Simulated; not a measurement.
# Nb3Mn3Si3, r2SCAN: a self-consistent calculation at fixed positions

Program: an electronic-structure code (development build), plane waves with its own PAW datasets. The cell is a known structure type with other elements put in, then strained and with its atoms displaced. It was generated, and needn't be a real material.

## Input

Lengths are in Å, energies in eV and positions fractional. Keys for the starting density, mixing and convergence are left out.

```yaml
crystal:
  lattice:
    - [6.203707, 0.014528, -0.006875]
    - [-3.089272, 5.39591, -0.007389]
    - [-0.003817, -0.006941, 3.482439]
  atoms:
    - { symbol: Nb, position: [0.56566, 0.987542, 0.469547] }
    - { symbol: Nb, position: [0.406951, 0.386453, 0.556024] }
    - { symbol: Nb, position: [0.030036, 0.600414, 0.511311] }
    - { symbol: Mn, position: [0.253581, 0.987985, 0.932141] }
    - { symbol: Mn, position: [0.748302, 0.777983, 0.93478] }
    - { symbol: Mn, position: [0.996837, 0.22058, 0.961372] }
    - { symbol: Si, position: [0.340126, 0.653594, 0.002917] }
    - { symbol: Si, position: [0.690879, 0.335101, 0.963862] }
    - { symbol: Si, position: [0.018696, 0.037096, 0.524278] }
kpoints:
  mp_grid: { grid: [4, 4, 5], shift: [0.0, 0.5, 0.5] }
magnetization:
  spin_polarized: false
scf:
  occupations: { method: fermi_dirac, width: 0.0233 }
  lower_state_search: "off"
hamiltonian:
  pseudopotentials: { kind: paw }
  xc: r2scan
basis:
  ecutwfc: 500
```

## Result

- Free energy: -27320.6136 eV per cell, -3035.6237 eV per atom (its zero depends on the PAW datasets)
- Energy extrapolated to zero smearing: -27320.6062 eV per cell
- Valence electrons: 96
- k-points at the start of the run: 40
- Spin: not polarised

Electrons near each atom are the smooth valence density's integral over a sphere (radii in Å: Nb 1.40, Mn 1.40, Si 1.40). The spheres may overlap, only waves up to 11 Å⁻¹ are summed, and the values aren't ionic charges.

| Atom | Electrons |
|---|---|
| Nb 1 | 11.69 |
| Nb 2 | 11.79 |
| Nb 3 | 11.59 |
| Mn 4 | 15.40 |
| Mn 5 | 15.20 |
| Mn 6 | 15.62 |
| Si 7 | 4.40 |
| Si 8 | 4.13 |
| Si 9 | 5.05 |

Long-wave Fourier components of the smooth valence density, as its integral over the cell times exp(-iG·r), in electrons:

| h k l | d, Å | Re | Im |
|---|---|---|---|
| 0 1 0 | 5.403 | 11.8 | 0.39 |
| 1 0 0 | 5.391 | 5.09 | -3.39 |
| 1 -1 0 | 5.369 | 5.64 | 2.21 |
| 0 0 1 | 3.482 | 10.4 | 14.6 |
| 1 1 0 | 3.121 | -13.8 | -5.75 |
| 1 -2 0 | 3.109 | -11.8 | -1.48 |
| 2 -1 0 | 3.102 | -16.3 | 11.4 |
| 0 1 -1 | 2.932 | 14.6 | -2.08 |
| 1 0 -1 | 2.930 | 10.6 | 0.36 |
| 1 -1 1 | 2.922 | 15.8 | 9.99 |
| 0 1 1 | 2.922 | 13.9 | 2.25 |
| 1 -1 -1 | 2.922 | 11.1 | -4.18 |
| 1 0 1 | 2.920 | 14.1 | 4.71 |
| 0 2 0 | 2.701 | -0.08 | 1.99 |

This state isn't known to be the ground state.
